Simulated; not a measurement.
# Mo, RPBE: a self-consistent calculation at fixed positions

Program: an electronic-structure code (development build), plane waves with its own PAW datasets. The cell matches entry 9008543 of the Crystallography Open Database, at 1.040 times its volume per atom.

## Input

Lengths are in Å, energies in eV and positions fractional. Keys for the starting density, mixing and convergence are left out.

```yaml
crystal:
  lattice:
    - [-1.594424, 1.594424, 1.594424]
    - [1.594424, -1.594424, 1.594424]
    - [1.594424, 1.594424, -1.594424]
  atoms:
    - { symbol: Mo, position: [0.0, 0.0, 0.0] }
kpoints:
  mp_grid: { grid: [8, 8, 8], shift: [0.5, 0.5, 0.5] }
magnetization:
  spin_polarized: false
scf:
  occupations: { method: fermi_dirac, width: 0.0415 }
  lower_state_search: "off"
hamiltonian:
  pseudopotentials: { kind: paw }
  xc: rpbe
basis:
  ecutwfc: 420
```

## Result

- Free energy: -4963.0226 eV per cell, -4963.0226 eV per atom (its zero depends on the PAW datasets)
- Energy extrapolated to zero smearing: -4963.0196 eV per cell
- Valence electrons: 14
- k-points at the start of the run: 26
- Spin: not polarised

Electrons near each atom are the smooth valence density's integral over a sphere (radii in Å: Mo 1.40). The spheres may overlap, only waves up to 11 Å⁻¹ are summed, and the values aren't ionic charges.

| Atom | Electrons |
|---|---|
| Mo 1 | 12.76 |

Long-wave Fourier components of the smooth valence density, as its integral over the cell times exp(-iG·r), in electrons:

| h k l | d, Å | Re | Im |
|---|---|---|---|
| 0 0 1 | 2.255 | 5.28 | 0.00 |
| 0 1 0 | 2.255 | 5.28 | 0.00 |
| 0 1 -1 | 2.255 | 5.28 | 0.00 |
| 1 0 0 | 2.255 | 5.28 | 0.00 |
| 1 0 -1 | 2.255 | 5.28 | 0.00 |
| 1 -1 0 | 2.255 | 5.28 | 0.00 |
| 1 1 -1 | 1.594 | 2.59 | 0.00 |
| 1 -1 1 | 1.594 | 2.59 | 0.00 |
| 1 -1 -1 | 1.594 | 2.59 | 0.00 |
| 0 1 1 | 1.302 | 1.36 | 0.00 |
| 0 1 -2 | 1.302 | 1.36 | 0.00 |
| 0 2 -1 | 1.302 | 1.36 | 0.00 |
| 1 0 1 | 1.302 | 1.36 | 0.00 |
| 1 0 -2 | 1.302 | 1.36 | 0.00 |

This state isn't known to be the ground state.
